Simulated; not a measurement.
# In2Ag4Tb2, PBE: a self-consistent calculation at fixed positions

Program: an electronic-structure code (development build), plane waves with its own PAW datasets. The cell is disordered. It was generated, and needn't be a real material.

## Input

Lengths are in Å, energies in eV and positions fractional. Keys for the starting density, mixing and convergence are left out.

```yaml
crystal:
  lattice:
    - [6.488765, 0.793646, 0.246086]
    - [0.157998, 5.587596, -0.531541]
    - [-0.040277, 0.394195, 4.819928]
  atoms:
    - { symbol: In, position: [0.972297, 0.484606, 0.444558] }
    - { symbol: In, position: [0.575534, 0.805697, 0.887954] }
    - { symbol: Ag, position: [0.766163, 0.949477, 0.435567] }
    - { symbol: Ag, position: [0.192955, 0.960414, 0.607181] }
    - { symbol: Ag, position: [0.508027, 0.44321, 0.557976] }
    - { symbol: Ag, position: [0.980083, 0.725197, 0.973001] }
    - { symbol: Tb, position: [0.315751, 0.261472, 0.065665] }
    - { symbol: Tb, position: [0.82973, 0.250279, 0.946746] }
kpoints:
  mp_grid: { grid: [3, 3, 4], shift: [0.5, 0.5, 0.5] }
magnetization:
  spin_polarized: false
scf:
  occupations: { method: fermi_dirac }
  lower_state_search: "off"
hamiltonian:
  pseudopotentials: { kind: paw }
  xc: pbe
basis:
  ecutwfc: 420
```

## Result

- Free energy: -61435.0528 eV per cell, -7679.3816 eV per atom (its zero depends on the PAW datasets)
- Energy extrapolated to zero smearing: -61434.2158 eV per cell
- Valence electrons: 140
- k-points at the start of the run: 18
- Spin: not polarised

Electrons near each atom are the smooth valence density's integral over a sphere (radii in Å: In 1.40, Ag 1.40, Tb 1.40). The spheres may overlap, only waves up to 11 Å⁻¹ are summed, and the values aren't ionic charges.

| Atom | Electrons |
|---|---|
| In 1 | 11.64 |
| In 2 | 11.64 |
| Ag 3 | 18.15 |
| Ag 4 | 18.07 |
| Ag 5 | 18.11 |
| Ag 6 | 18.27 |
| Tb 7 | 16.95 |
| Tb 8 | 17.04 |

Long-wave Fourier components of the smooth valence density, as its integral over the cell times exp(-iG·r), in electrons:

| h k l | d, Å | Re | Im |
|---|---|---|---|
| 1 0 0 | 6.467 | 10.1 | 10.5 |
| 0 1 0 | 5.555 | 5.55 | -2.88 |
| 0 0 1 | 4.832 | 0.07 | 14.2 |
| 1 1 0 | 4.554 | -0.86 | 12.6 |
| 1 0 1 | 3.950 | 11.9 | -4.19 |
| 1 -1 0 | 3.939 | 13.5 | -11.4 |
| 1 0 -1 | 3.796 | 6.52 | 4.08 |
| 0 1 -1 | 3.681 | 4.28 | -9.36 |
| 0 1 1 | 3.611 | -10.9 | -2.29 |
| 1 1 1 | 3.337 | -0.40 | 19.8 |
| 1 1 -1 | 3.292 | -31.6 | -13.7 |
| 2 0 0 | 3.233 | 0.42 | 11.5 |
| 1 -1 1 | 3.113 | -0.97 | -2.26 |
| 1 -1 -1 | 2.997 | -16.8 | 1.03 |

This state isn't known to be the ground state.
